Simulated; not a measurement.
# Ru4O8, PBE: a self-consistent calculation at fixed positions

Program: an electronic-structure code (development build), plane waves with its own PAW datasets. The cell is strained, with displaced atoms. It was generated, and needn't be a real material.

## Input

Lengths are in Å, energies in eV and positions fractional. Keys for the starting density, mixing and convergence are left out.

```yaml
crystal:
  lattice:
    - [4.548851, 0.142024, 0.059031]
    - [0.140384, 4.413983, 0.008866]
    - [0.081402, 0.012368, 6.198951]
  atoms:
    - { symbol: Ru, position: [0.980024, 0.004798, 0.011427] }
    - { symbol: Ru, position: [0.001912, 0.006834, 0.499216] }
    - { symbol: Ru, position: [0.497044, 0.491412, 0.254899] }
    - { symbol: Ru, position: [0.505767, 0.499863, 0.752969] }
    - { symbol: O, position: [0.301272, 0.297976, 0.990171] }
    - { symbol: O, position: [0.293855, 0.299438, 0.50374] }
    - { symbol: O, position: [0.690052, 0.695675, 0.99164] }
    - { symbol: O, position: [0.688772, 0.694217, 0.50872] }
    - { symbol: O, position: [0.801231, 0.195806, 0.250926] }
    - { symbol: O, position: [0.798587, 0.200536, 0.752733] }
    - { symbol: O, position: [0.177398, 0.817827, 0.24916] }
    - { symbol: O, position: [0.192725, 0.795952, 0.740781] }
kpoints:
  mp_grid: { grid: [4, 4, 3], shift: [0.0, 0.5, 0.0] }
magnetization:
  spin_polarized: false
scf:
  occupations: { method: fermi_dirac }
  lower_state_search: "off"
hamiltonian:
  pseudopotentials: { kind: paw }
  xc: pbe
basis:
  ecutwfc: 420
```

## Result

- Free energy: -28045.8520 eV per cell, -2337.1543 eV per atom (its zero depends on the PAW datasets)
- Energy extrapolated to zero smearing: -28045.7330 eV per cell
- Valence electrons: 112
- k-points at the start of the run: 24
- Spin: not polarised

Electrons near each atom are the smooth valence density's integral over a sphere (radii in Å: Ru 1.40, O 0.95). The spheres may overlap, only waves up to 11 Å⁻¹ are summed, and the values aren't ionic charges.

| Atom | Electrons |
|---|---|
| Ru 1 | 15.95 |
| Ru 2 | 15.99 |
| Ru 3 | 15.75 |
| Ru 4 | 16.23 |
| O 5 | 5.68 |
| O 6 | 5.72 |
| O 7 | 5.71 |
| O 8 | 5.70 |
| O 9 | 5.87 |
| O 10 | 5.83 |
| O 11 | 5.81 |
| O 12 | 5.76 |

Long-wave Fourier components of the smooth valence density, as the integral over the cell of the density times exp(-iG·r), in electrons:

| h k l | d, Å | Re | Im |
|---|---|---|---|
| 0 0 1 | 6.197 | -0.44 | 0.02 |
| 1 0 0 | 4.541 | 0.30 | 1.66 |
| 0 1 0 | 4.407 | 0.28 | -1.80 |
| 1 0 1 | 3.709 | -0.68 | 0.28 |
| 1 0 -1 | 3.618 | 0.21 | 3.49 |
| 0 1 1 | 3.596 | -0.74 | -2.02 |
| 0 1 -1 | 3.587 | 1.02 | 1.71 |
| 1 1 0 | 3.267 | 44.5 | 0.47 |
| 0 0 2 | 3.099 | -0.06 | -0.38 |
| 1 -1 0 | 3.068 | 42.8 | 0.61 |
| 1 1 1 | 2.915 | 0.75 | 0.17 |
| 1 1 -1 | 2.866 | -1.30 | 2.89 |
| 1 -1 1 | 2.767 | -0.57 | 0.29 |
| 1 -1 -1 | 2.732 | 0.35 | 1.73 |

This state isn't known to be the ground state.
